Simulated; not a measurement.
# Cu4La4Cd2, PBE: a self-consistent calculation at fixed positions

Program: an electronic-structure code (development build), plane waves with its own PAW datasets. The cell is a known structure type with other elements put in, then strained and with its atoms displaced. It was generated, and needn't be a real material.

## Input

Lengths are in Å, energies in eV and positions fractional. Keys for the starting density, mixing and convergence are left out.

```yaml
crystal:
  lattice:
    - [8.14321, -0.271395, -0.083671]
    - [-0.271395, 8.085349, -0.07046]
    - [-0.041863, -0.035253, 4.102938]
  atoms:
    - { symbol: Cu, position: [0.368774, 0.870557, 0.985554] }
    - { symbol: Cu, position: [0.136736, 0.40092, 0.963222] }
    - { symbol: Cu, position: [0.651136, 0.102556, 0.009534] }
    - { symbol: Cu, position: [0.896304, 0.646196, 0.991724] }
    - { symbol: La, position: [0.16383, 0.660716, 0.503841] }
    - { symbol: La, position: [0.357274, 0.195275, 0.450914] }
    - { symbol: La, position: [0.852061, 0.350299, 0.488522] }
    - { symbol: La, position: [0.657286, 0.833345, 0.455638] }
    - { symbol: Cd, position: [0.99417, 0.978395, 0.978406] }
    - { symbol: Cd, position: [0.524711, 0.520163, 0.995097] }
kpoints:
  mp_grid: { grid: [3, 3, 5], shift: [0.5, 0.5, 0.5] }
magnetization:
  spin_polarized: false
scf:
  occupations: { method: fermi_dirac }
  lower_state_search: "off"
hamiltonian:
  pseudopotentials: { kind: paw }
  xc: pbe
basis:
  ecutwfc: 420
```

## Result

- Free energy: -68011.7954 eV per cell, -6801.1795 eV per atom (its zero depends on the PAW datasets)
- Energy extrapolated to zero smearing: -68011.6428 eV per cell
- Valence electrons: 160
- k-points at the start of the run: 23
- Spin: not polarised

Electrons near each atom are the smooth valence density's integral over a sphere (radii in Å: Cu 1.40, La 1.40, Cd 1.40). The spheres may overlap, only waves up to 11 Å⁻¹ are summed, and the values aren't ionic charges.

| Atom | Electrons |
|---|---|
| Cu 1 | 18.32 |
| Cu 2 | 18.39 |
| Cu 3 | 18.35 |
| Cu 4 | 18.41 |
| La 5 | 8.24 |
| La 6 | 8.12 |
| La 7 | 8.18 |
| La 8 | 8.18 |
| Cd 9 | 18.66 |
| Cd 10 | 18.71 |

Long-wave Fourier components of the smooth valence density, as its integral over the cell times exp(-iG·r), in electrons:

| h k l | d, Å | Re | Im |
|---|---|---|---|
| 1 0 0 | 8.128 | 3.08 | 2.27 |
| 0 1 0 | 8.071 | -1.48 | 10.8 |
| 1 -1 0 | 5.929 | -8.82 | 3.39 |
| 1 1 0 | 5.544 | -7.39 | 8.47 |
| 0 0 1 | 4.102 | 72.8 | 3.91 |
| 2 0 0 | 4.064 | 18.2 | -2.58 |
| 0 2 0 | 4.035 | 23.2 | 2.29 |
| 2 -1 0 | 3.732 | 19.7 | -2.28 |
| 1 -2 0 | 3.715 | -30.2 | -1.34 |
| 1 0 -1 | 3.694 | -1.54 | -3.82 |
| 0 1 -1 | 3.684 | 4.09 | 12.4 |
| 1 0 1 | 3.631 | 7.10 | 7.89 |
| 0 1 1 | 3.630 | 1.75 | 6.77 |
| 2 1 0 | 3.536 | -28.4 | 15.7 |

This state isn't known to be the ground state.
